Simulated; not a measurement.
# VRh2Sn, PBE with spin-orbit coupling: a self-consistent calculation at fixed positions

Program: an electronic-structure code (development build), plane waves with its own PAW datasets. The cell is strained, with displaced atoms. It was generated, and needn't be a real material.

## Input

Lengths are in Å, energies in eV and positions fractional. Keys for the starting density, mixing and convergence are left out.

```yaml
crystal:
  lattice:
    - [0.098491, 2.977335, 3.008639]
    - [3.148392, -0.037084, 3.144213]
    - [3.09798, 3.062498, 0.013328]
  atoms:
    - { symbol: V, position: [0.449807, 0.47187, 0.549175] }
    - { symbol: Rh, position: [0.199007, 0.215576, 0.314104] }
    - { symbol: Rh, position: [0.694448, 0.793671, 0.776142] }
    - { symbol: Sn, position: [0.060613, 0.99815, 0.945777] }
kpoints:
  mp_grid: { grid: [5, 5, 5], shift: [0.5, 0.5, 0.5] }
magnetization:
  noncollinear: true
  spin_orbit: true
scf:
  occupations: { method: gaussian, width: 0.0136 }
hamiltonian:
  pseudopotentials: { kind: paw_fr }
  xc: pbe
basis:
  ecutwfc: 420
```

## Result

- Free energy: -21746.3355 eV per cell, -5436.5839 eV per atom (its zero depends on the PAW datasets)
- Energy extrapolated to zero smearing: -21746.3351 eV per cell
- Valence electrons: 61
- k-points at the start of the run: 63
- Spin: spinor wavefunctions, with every site's spin moment under 0.01 μB

Electrons near each atom are the smooth valence density's integral over a sphere (radii in Å: V 1.40, Rh 1.40, Sn 1.40). The spheres may overlap, only waves up to 11 Å⁻¹ are summed, and the values aren't ionic charges.

| Atom | Electrons |
|---|---|
| V 1 | 12.44 |
| Rh 2 | 16.72 |
| Rh 3 | 16.84 |
| Sn 4 | 13.17 |

Long-wave Fourier components of the smooth valence density, as its integral over the cell times exp(-iG·r), in electrons:

| h k l | d, Å | Re | Im |
|---|---|---|---|
| 0 1 0 | 3.618 | 6.17 | -1.72 |
| 1 1 1 | 3.560 | -2.56 | -2.04 |
| 0 0 1 | 3.542 | -2.91 | 6.76 |
| 1 0 0 | 3.411 | -0.61 | -6.30 |
| 0 1 1 | 3.071 | -4.47 | 8.53 |
| 1 1 0 | 3.065 | -5.13 | -5.46 |
| 1 0 1 | 3.036 | -4.86 | -1.40 |
| 1 2 1 | 2.224 | 26.5 | 2.04 |
| 0 1 -1 | 2.202 | 25.0 | 4.66 |
| 1 1 2 | 2.178 | 26.3 | -2.93 |
| 1 -1 0 | 2.141 | 24.6 | 3.76 |
| 1 0 -1 | 2.118 | 20.8 | 8.24 |
| 2 1 1 | 2.115 | 23.9 | 5.72 |
| 1 2 0 | 1.891 | -4.99 | -6.55 |

A later search on this cell and these settings reached a state 14 meV per atom lower, so the state above isn't the ground state.
